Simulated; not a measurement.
# Yb2ZnS2, r2SCAN: a self-consistent calculation at fixed positions

Program: an electronic-structure code (development build), plane waves with its own PAW datasets. The cell is a known structure type with other elements put in, then strained and with its atoms displaced. It was generated, and needn't be a real material.

## Input

Lengths are in Å, energies in eV and positions fractional. Keys for the starting density, mixing and convergence are left out.

```yaml
crystal:
  lattice:
    - [0.019241, 4.038263, -0.011899]
    - [3.95918, 0.019241, 0.009603]
    - [1.973108, 2.048706, -6.587603]
  atoms:
    - { symbol: Yb, position: [0.376217, 0.345074, 0.311335] }
    - { symbol: Yb, position: [0.671723, 0.644677, 0.666386] }
    - { symbol: Zn, position: [0.997512, 0.996984, 0.996345] }
    - { symbol: S, position: [0.144595, 0.141869, 0.717387] }
    - { symbol: S, position: [0.859867, 0.832986, 0.296195] }
kpoints:
  mp_grid: { grid: [5, 5, 3], shift: [0.5, 0.5, 0.5] }
magnetization:
  spin_polarized: false
scf:
  occupations: { method: fermi_dirac }
  lower_state_search: standard
hamiltonian:
  pseudopotentials: { kind: paw }
  xc: r2scan
basis:
  ecutwfc: 500
```

## Result

- Free energy: -32753.9207 eV per cell, -6550.7841 eV per atom (its zero depends on the PAW datasets)
- Energy extrapolated to zero smearing: -32753.8688 eV per cell
- Valence electrons: 72
- k-points at the start of the run: 38
- Spin: not polarised

Electrons near each atom are the smooth valence density's integral over a sphere (radii in Å: Yb 1.40, Zn 1.40, S 1.32). The spheres may overlap, only waves up to 11 Å⁻¹ are summed, and the values aren't ionic charges.

| Atom | Electrons |
|---|---|
| Yb 1 | 22.12 |
| Yb 2 | 22.19 |
| Zn 3 | 12.30 |
| S 4 | 5.92 |
| S 5 | 5.82 |

Long-wave Fourier components of the smooth valence density, as its integral over the cell times exp(-iG·r), in electrons:

| h k l | d, Å | Re | Im |
|---|---|---|---|
| 0 0 1 | 6.586 | -10.6 | -0.97 |
| 1 0 1 | 3.867 | -3.07 | 1.49 |
| 1 0 0 | 3.854 | -8.09 | 3.47 |
| 0 1 0 | 3.797 | -8.40 | -0.20 |
| 0 1 1 | 3.786 | -3.05 | -1.21 |
| 0 0 2 | 3.293 | -17.4 | -2.07 |
| 1 0 2 | 2.981 | 36.3 | 0.68 |
| 1 0 -1 | 2.963 | 34.9 | -7.27 |
| 0 1 -1 | 2.947 | 35.5 | -1.87 |
| 0 1 2 | 2.933 | 35.7 | 6.16 |
| 1 1 1 | 2.841 | 44.5 | -0.95 |
| 1 -1 0 | 2.813 | 44.0 | -6.24 |
| 1 1 2 | 2.609 | -10.5 | 0.28 |
| 1 1 0 | 2.608 | -2.30 | 1.23 |

This state isn't known to be the ground state.
